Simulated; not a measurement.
# Cd3I6, r2SCAN: a self-consistent calculation at fixed positions

Program: an electronic-structure code (development build), plane waves with its own PAW datasets. The cell is a slab in vacuum. It was generated, and needn't be a real material.

## Input

Lengths are in Å, energies in eV and positions fractional. Keys for the starting density, mixing and convergence are left out.

```yaml
crystal:
  lattice:
    - [4.394962, 0.0, 0.0]
    - [-2.242845, -3.688391, 0.0]
    - [0.0, 0.0, 33.26337037]
  atoms:
    - { symbol: Cd, position: [0.967823, 0.981677, 0.30382332] }
    - { symbol: Cd, position: [0.03408, 0.013306, 0.49619379] }
    - { symbol: Cd, position: [0.021462, 0.013999, 0.70417399] }
    - { symbol: I, position: [0.592959, 0.31696, 0.34642737] }
    - { symbol: I, position: [0.798262, 0.397929, 0.56008879] }
    - { symbol: I, position: [0.667522, 0.267594, 0.74446366] }
    - { symbol: I, position: [0.29519, 0.687196, 0.25553634] }
    - { symbol: I, position: [0.374249, 0.59515, 0.44756877] }
    - { symbol: I, position: [0.415917, 0.714294, 0.64925467] }
kpoints:
  mp_grid: { grid: [5, 5, 1], shift: [0.0, 0.0, 0.0] }
magnetization:
  spin_polarized: false
scf:
  occupations: { method: fermi_dirac }
  lower_state_search: "off"
hamiltonian:
  pseudopotentials: { kind: paw }
  xc: r2scan
efield:
  axis: 3
  dipole_correction: true
basis:
  ecutwfc: 500
```

## Result

- Free energy: -69977.9358 eV per cell, -7775.3262 eV per atom (its zero depends on the PAW datasets)
- Energy extrapolated to zero smearing: -69977.9358 eV per cell
- Valence electrons: 162
- k-points at the start of the run: 13
- Spin: not polarised

Electrons near each atom are the smooth valence density's integral over a sphere (radii in Å: Cd 1.40, I 1.40). The spheres may overlap, only waves up to 11 Å⁻¹ are summed, and the values aren't ionic charges.

| Atom | Electrons |
|---|---|
| Cd 1 | 18.65 |
| Cd 2 | 18.52 |
| Cd 3 | 18.63 |
| I 4 | 15.18 |
| I 5 | 15.04 |
| I 6 | 15.18 |
| I 7 | 15.14 |
| I 8 | 15.13 |
| I 9 | 15.10 |

Long-wave Fourier components of the smooth valence density, as its integral over the cell times exp(-iG·r), in electrons:

| h k l | d, Å | Re | Im |
|---|---|---|---|
| 0 0 1 | 33.263 | -84.7 | 0.34 |
| 0 0 2 | 16.632 | -30.9 | 0.95 |
| 0 0 3 | 11.088 | 30.5 | -1.20 |
| 0 0 4 | 8.316 | 41.5 | -1.25 |
| 0 0 5 | 6.653 | -54.5 | 1.57 |
| 0 0 6 | 5.544 | 8.80 | 4.96 |
| 0 0 7 | 4.752 | 12.7 | -13.3 |
| 0 0 8 | 4.158 | -2.83 | 13.2 |
| 1 -1 0 | 3.796 | 13.3 | 3.49 |
| 1 -1 1 | 3.772 | -9.71 | -8.95 |
| 1 -1 -1 | 3.772 | -17.5 | 3.10 |
| 1 0 0 | 3.755 | 10.3 | 0.15 |
| 1 0 1 | 3.732 | -21.0 | 1.44 |
| 1 0 -1 | 3.732 | 6.46 | -1.25 |

This state isn't known to be the ground state.
